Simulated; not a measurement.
# NaCl, r2SCAN: a self-consistent calculation at fixed positions

Program: an electronic-structure code (development build), plane waves with its own PAW datasets. The cell matches entry 2108652 of the Crystallography Open Database, at 1.036 times its volume per atom.

## Input

Lengths are in Å, energies in eV and positions fractional. Keys for the starting density, mixing and convergence are left out.

```yaml
crystal:
  lattice:
    - [0.0, 2.834709, 2.834709]
    - [2.834709, 0.0, 2.834709]
    - [2.834709, 2.834709, 0.0]
  atoms:
    - { symbol: Na, position: [0.0, 0.0, 0.0] }
    - { symbol: Cl, position: [0.5, 0.5, 0.5] }
kpoints:
  mp_grid: { grid: [6, 6, 6], shift: [0.0, 0.0, 0.0] }
magnetization:
  spin_polarized: false
scf:
  occupations: { method: methfessel_paxton, width: 0.0166 }
  lower_state_search: "off"
hamiltonian:
  pseudopotentials: { kind: paw }
  xc: r2scan
basis:
  ecutwfc: 500
```

## Result

- Free energy: -2576.3236 eV per cell, -1288.1618 eV per atom (its zero depends on the PAW datasets)
- Energy extrapolated to zero smearing: -2576.3236 eV per cell
- Valence electrons: 16
- k-points at the start of the run: 16
- Spin: not polarised

Electrons near each atom are the smooth valence density's integral over a sphere (radii in Å: Na 1.40, Cl 1.28). The spheres may overlap, only waves up to 11 Å⁻¹ are summed, and the values aren't ionic charges.

| Atom | Electrons |
|---|---|
| Na 1 | 8.24 |
| Cl 2 | 6.25 |

Long-wave Fourier components of the smooth valence density, as its integral over the cell times exp(-iG·r), in electrons:

| h k l | d, Å | Re | Im |
|---|---|---|---|
| 0 1 0 | 3.273 | 2.88 | 0.00 |
| 1 0 0 | 3.273 | 2.88 | 0.00 |
| 1 1 1 | 3.273 | 2.88 | 0.00 |
| 0 0 1 | 3.273 | 2.88 | 0.00 |
| 0 1 1 | 2.835 | 9.76 | 0.00 |
| 1 0 1 | 2.835 | 9.76 | 0.00 |
| 1 1 0 | 2.835 | 9.76 | 0.00 |
| 0 1 -1 | 2.004 | 6.72 | 0.00 |
| 1 0 -1 | 2.004 | 6.72 | 0.00 |
| 1 1 2 | 2.004 | 6.72 | 0.00 |
| 1 2 1 | 2.004 | 6.72 | 0.00 |
| 1 -1 0 | 2.004 | 6.72 | 0.00 |
| 2 1 1 | 2.004 | 6.72 | 0.00 |
| 0 2 1 | 1.709 | 4.02 | 0.00 |

This state isn't known to be the ground state.
